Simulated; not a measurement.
# Ag2O2Ni, LC-ωPBE: a self-consistent calculation at fixed positions

Program: an electronic-structure code (development build), plane waves with its own PAW datasets. The cell is strained, with displaced atoms. It was generated, and needn't be a real material.

## Input

Lengths are in Å, energies in eV and positions fractional. Keys for the starting density, mixing and convergence are left out.

```yaml
crystal:
  lattice:
    - [2.891293, -0.021454, 0.086743]
    - [-1.464227, 2.48825, -0.04495]
    - [-1.212858, 0.831546, 7.710994]
  atoms:
    - { symbol: Ag, position: [0.245531, 0.81189, 0.616025] }
    - { symbol: Ag, position: [0.866367, 0.272608, 0.351485] }
    - { symbol: O, position: [0.40078, 0.65373, 0.120692] }
    - { symbol: O, position: [0.618547, 0.405486, 0.867478] }
    - { symbol: Ni, position: [0.980487, 0.020223, 0.000988], spin: 2.0 }
kpoints:
  mp_grid: { grid: [7, 7, 3], shift: [0, 0, 0] }
magnetization:
  spin_polarized: true
scf:
  occupations: { method: gaussian, width: 0.1232 }
hamiltonian:
  pseudopotentials: { kind: paw }
  xc: lc_wpbe
basis:
  ecutwfc: 420
```

## Result

- Free energy: -22150.1760 eV per cell, -4430.0352 eV per atom (its zero depends on the PAW datasets)
- Energy extrapolated to zero smearing: -22150.1758 eV per cell
- Valence electrons: 68
- k-points at the start of the run: 74
- Spin: collinear
- Total spin moment of the cell: about 0.8 μB

Electrons near each atom are the smooth valence density's integral over a sphere (radii in Å: Ag 1.40, O 0.95, Ni 1.38). The spheres may overlap, only waves up to 11 Å⁻¹ are summed, and the values aren't ionic charges. The spin moments are the program's own, from other spheres that don't overlap.

| Atom | Electrons | Spin moment, μB |
|---|---|---|
| Ag 1 | 18.16 | -0.04 |
| Ag 2 | 18.23 | -0.03 |
| O 3 | 5.80 | 0.06 |
| O 4 | 5.68 | 0.08 |
| Ni 5 | 18.72 | 0.76 |

Long-wave Fourier components of the smooth valence density, as the integral over the cell of the density times exp(-iG·r), in electrons:

| h k l | d, Å | Re | Im |
|---|---|---|---|
| 0 0 1 | 7.744 | 1.32 | -2.22 |
| 0 0 2 | 3.872 | 12.2 | -0.68 |
| 0 0 3 | 2.581 | 23.4 | 4.46 |
| 1 -1 -1 | 2.482 | 11.8 | 1.68 |
| 1 -1 0 | 2.481 | -6.29 | 4.72 |
| 1 0 0 | 2.478 | 13.5 | -0.92 |
| 0 1 0 | 2.463 | 9.16 | -1.20 |
| 0 1 1 | 2.422 | -5.07 | 1.21 |
| 1 0 -1 | 2.399 | -6.43 | 10.1 |
| 1 0 1 | 2.324 | 12.8 | -0.63 |
| 0 1 -1 | 2.279 | 16.4 | -4.41 |
| 1 -1 -2 | 2.261 | 14.5 | -0.52 |
| 1 -1 1 | 2.260 | 35.0 | 3.93 |
| 0 1 2 | 2.186 | 34.3 | -3.21 |

This state isn't known to be the ground state.
